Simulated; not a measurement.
# Ga2S4Tl2, PBE with spin-orbit coupling: a self-consistent calculation at fixed positions

Program: an electronic-structure code (development build), plane waves with its own PAW datasets. The cell is a known structure type with other elements put in, at an estimated volume. It was generated, and needn't be a real material.

## Input

Lengths are in Å, energies in eV and positions fractional. Keys for the starting density, mixing and convergence are left out.

```yaml
crystal:
  lattice:
    - [0.0, 0.0, 6.317621]
    - [3.878458, -3.878458, 3.15881]
    - [3.878458, 3.878458, -3.15881]
  atoms:
    - { symbol: Ga, position: [0.75, 0.5, 0.5] }
    - { symbol: Ga, position: [0.25, 0.5, 0.5] }
    - { symbol: S, position: [0.67, 0.5, 0.84] }
    - { symbol: S, position: [0.17, 0.16, 0.5] }
    - { symbol: S, position: [0.33, 0.5, 0.16] }
    - { symbol: S, position: [0.83, 0.84, 0.5] }
    - { symbol: Tl, position: [0.25, 0.0, 0.0] }
    - { symbol: Tl, position: [0.75, 0.0, 0.0] }
kpoints:
  mp_grid: { grid: [4, 4, 4], shift: [0.0, 0.0, 0.0] }
magnetization:
  noncollinear: true
  spin_orbit: true
scf:
  occupations: { method: gaussian, width: 0.0926 }
hamiltonian:
  pseudopotentials: { kind: paw_fr }
  xc: pbe
basis:
  ecutwfc: 420
```

## Result

- Free energy: -34138.4070 eV per cell, -4267.3009 eV per atom (its zero depends on the PAW datasets)
- Energy extrapolated to zero smearing: -34138.4070 eV per cell
- Valence electrons: 76
- k-points at the start of the run: 64 (the crystal's symmetry wasn't imposed)
- Spin: spinor wavefunctions, with every site's spin moment under 0.01 μB

Electrons near each atom are the smooth valence density's integral over a sphere (radii in Å: Ga 1.40, S 1.32, Tl 1.40). The spheres may overlap, only waves up to 11 Å⁻¹ are summed, and the values aren't ionic charges.

| Atom | Electrons |
|---|---|
| Ga 1 | 11.95 |
| Ga 2 | 11.95 |
| S 3 | 5.23 |
| S 4 | 5.23 |
| S 5 | 5.23 |
| S 6 | 5.23 |
| Tl 7 | 11.17 |
| Tl 8 | 11.17 |

Long-wave Fourier components of the smooth valence density, as the integral over the cell of the density times exp(-iG·r), in electrons:

| h k l | d, Å | Re | Im |
|---|---|---|---|
| 0 0 1 | 5.485 | -6.10 | 0.00 |
| 0 1 0 | 5.485 | -6.10 | 0.00 |
| 0 1 -1 | 3.878 | 29.7 | 0.00 |
| 0 1 1 | 3.878 | 29.7 | 0.00 |
| 2 1 -1 | 3.159 | -21.4 | 0.00 |
| 1 0 1 | 3.041 | -8.00 | 0.00 |
| 1 -1 0 | 3.041 | 8.00 | 0.00 |
| 1 1 1 | 3.041 | 8.00 | 0.00 |
| 1 -1 -1 | 3.041 | -8.00 | 0.00 |
| 1 0 -2 | 3.041 | 8.00 | 0.00 |
| 1 2 0 | 3.041 | -8.00 | 0.00 |
| 1 1 -2 | 3.041 | -8.00 | 0.00 |
| 1 2 -1 | 3.041 | 8.00 | 0.00 |
| 0 0 2 | 2.743 | 31.9 | 0.00 |

This state isn't known to be the ground state.
